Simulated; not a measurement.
# U2Rb2Cl2O6, a composed functional: a self-consistent calculation at fixed positions

Program: an electronic-structure code (development build), plane waves with its own PAW datasets. The cell matches entry 7217419 of the Crystallography Open Database, at 1.000 times its volume per atom.

## Input

Lengths are in Å, energies in eV and positions fractional. Keys for the starting density, mixing and convergence are left out.

```yaml
crystal:
  lattice:
    - [7.3602, 0.0, 0.0]
    - [0.0, 4.1127, 0.0]
    - [-2.15689, 0.0, 8.27926]
  atoms:
    - { symbol: U, position: [0.3798, 0.25, 0.32471] }
    - { symbol: U, position: [0.6202, 0.75, 0.67529] }
    - { symbol: Rb, position: [0.14581, 0.25, 0.74959] }
    - { symbol: Rb, position: [0.85419, 0.75, 0.25041] }
    - { symbol: Cl, position: [0.7825, 0.25, 0.9221] }
    - { symbol: Cl, position: [0.2175, 0.75, 0.0779] }
    - { symbol: O, position: [0.5511, 0.25, 0.5847] }
    - { symbol: O, position: [0.4489, 0.75, 0.4153] }
    - { symbol: O, position: [0.1592, 0.25, 0.3816] }
    - { symbol: O, position: [0.8408, 0.75, 0.6184] }
    - { symbol: O, position: [0.5904, 0.25, 0.249] }
    - { symbol: O, position: [0.4096, 0.75, 0.751] }
kpoints:
  mp_grid: { grid: [3, 5, 2], shift: [0.5, 0.5, 0.5] }
magnetization:
  spin_polarized: false
scf:
  occupations: { method: fermi_dirac, width: 0.0502 }
  lower_state_search: "off"
hamiltonian:
  pseudopotentials: { kind: paw }
  xc:
    exchange: { pbe: { weight: 1.0, kappa: 0.988, mu: 0.1671 } }
    correlation: lda
basis:
  ecutwfc: 420
```

## Result

- Free energy: -40370.7555 eV per cell, -3364.2296 eV per atom (its zero depends on the PAW datasets)
- Energy extrapolated to zero smearing: -40370.7555 eV per cell
- Valence electrons: 96
- k-points at the start of the run: 9
- Spin: not polarised

Electrons near each atom are the smooth valence density's integral over a sphere (radii in Å: U 1.40, Rb 1.40, Cl 1.28, O 0.95). The spheres may overlap, only waves up to 11 Å⁻¹ are summed, and the values aren't ionic charges.

| Atom | Electrons |
|---|---|
| U 1 | 11.98 |
| U 2 | 11.98 |
| Rb 3 | 7.47 |
| Rb 4 | 7.47 |
| Cl 5 | 6.26 |
| Cl 6 | 6.26 |
| O 7 | 5.77 |
| O 8 | 5.77 |
| O 9 | 5.84 |
| O 10 | 5.84 |
| O 11 | 5.82 |
| O 12 | 5.82 |

Long-wave Fourier components of the smooth valence density, as the integral over the cell of the density times exp(-iG·r), in electrons:

| h k l | d, Å | Re | Im |
|---|---|---|---|
| 0 0 1 | 8.279 | -18.1 | 0.00 |
| 1 0 0 | 7.122 | -19.4 | 0.00 |
| 1 0 -1 | 6.232 | 23.5 | 0.00 |
| 1 0 1 | 4.831 | 4.30 | 0.00 |
| 0 0 2 | 4.140 | -20.0 | 0.00 |
| 1 0 -2 | 4.050 | -7.03 | 0.00 |
| 0 1 1 | 3.683 | -9.78 | 0.00 |
| 0 1 -1 | 3.683 | 9.78 | 0.00 |
| 2 0 -1 | 3.619 | -19.8 | 0.00 |
| 1 1 0 | 3.562 | -8.74 | 0.00 |
| 1 -1 0 | 3.562 | 8.74 | 0.00 |
| 2 0 0 | 3.561 | -1.71 | 0.00 |
| 1 1 -1 | 3.433 | -0.45 | 0.00 |
| 1 -1 -1 | 3.433 | 0.45 | 0.00 |

This state isn't known to be the ground state.
